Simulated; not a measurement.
# Fe2K2S4, r2SCAN: a self-consistent calculation at fixed positions

Program: an electronic-structure code (development build), plane waves with its own PAW datasets. The cell matches entry 1008338 of the Crystallography Open Database, at 0.962 times its volume per atom.

## Input

Lengths are in Å, energies in eV and positions fractional. Keys for the starting density, mixing and convergence are left out.

```yaml
crystal:
  lattice:
    - [3.49618455, 5.57839835, 0.0]
    - [3.49618455, -5.57839835, 0.0]
    - [2.09743435, 0.0, -4.89369104]
  atoms:
    - { symbol: Fe, position: [0.99668, 0.00332, 0.75] }
    - { symbol: Fe, position: [0.00332, 0.99668, 0.25] }
    - { symbol: K, position: [0.3572, 0.6428, 0.75] }
    - { symbol: K, position: [0.6428, 0.3572, 0.25] }
    - { symbol: S, position: [0.3058, 0.0862, 0.8932] }
    - { symbol: S, position: [0.9138, 0.6942, 0.6068] }
    - { symbol: S, position: [0.6942, 0.9138, 0.1068] }
    - { symbol: S, position: [0.0862, 0.3058, 0.3932] }
kpoints:
  mp_grid: { grid: [3, 3, 4], shift: [0.0, 0.0, 0.0] }
magnetization:
  spin_polarized: true
scf:
  occupations: { method: cold, width: 0.0264 }
hamiltonian:
  pseudopotentials: { kind: paw }
  xc: r2scan
basis:
  ecutwfc: 500
```

## Result

- Free energy: -15688.2988 eV per cell, -1961.0374 eV per atom (its zero depends on the PAW datasets)
- Energy extrapolated to zero smearing: -15688.2988 eV per cell
- Valence electrons: 74
- k-points at the start of the run: 19 (the crystal's symmetry wasn't imposed)
- Spin: collinear
- Total spin moment of the cell: about 0.0 μB

Electrons near each atom are the smooth valence density's integral over a sphere (radii in Å: Fe 1.40, K 1.40, S 1.32). The spheres may overlap, only waves up to 11 Å⁻¹ are summed, and the values aren't ionic charges. The spin moments are the program's own, from other spheres that don't overlap.

| Atom | Electrons | Spin moment, μB |
|---|---|---|
| Fe 1 | 16.00 | 3.15 |
| Fe 2 | 16.00 | -3.15 |
| K 3 | 7.82 | 0.00 |
| K 4 | 7.82 | 0.00 |
| S 5 | 5.46 | 0.00 |
| S 6 | 5.46 | 0.00 |
| S 7 | 5.46 | 0.00 |
| S 8 | 5.46 | 0.00 |

Long-wave Fourier components of the smooth valence density, as its integral over the cell times exp(-iG·r), in electrons:

| h k l | d, Å | Re | Im |
|---|---|---|---|
| 1 -1 0 | 5.578 | 28.8 | 0.00 |
| 1 0 0 | 5.569 | 24.3 | 0.00 |
| 0 1 0 | 5.569 | 24.3 | 0.00 |
| 1 0 1 | 4.520 | 3.99 | 0.00 |
| 0 1 1 | 4.520 | -3.99 | 0.00 |
| 1 -1 1 | 3.679 | -3.88 | 0.00 |
| 1 -1 -1 | 3.679 | 3.88 | 0.00 |
| 2 -1 0 | 3.219 | 31.0 | 0.00 |
| 1 -2 0 | 3.219 | 31.0 | 0.00 |
| 1 1 0 | 3.213 | 25.1 | 0.00 |
| 1 0 -1 | 3.177 | -14.8 | 0.00 |
| 0 1 -1 | 3.177 | 14.8 | 0.00 |
| 2 -1 1 | 2.972 | -1.90 | 0.00 |
| 1 -2 -1 | 2.972 | 1.90 | 0.00 |

This state isn't known to be the ground state.
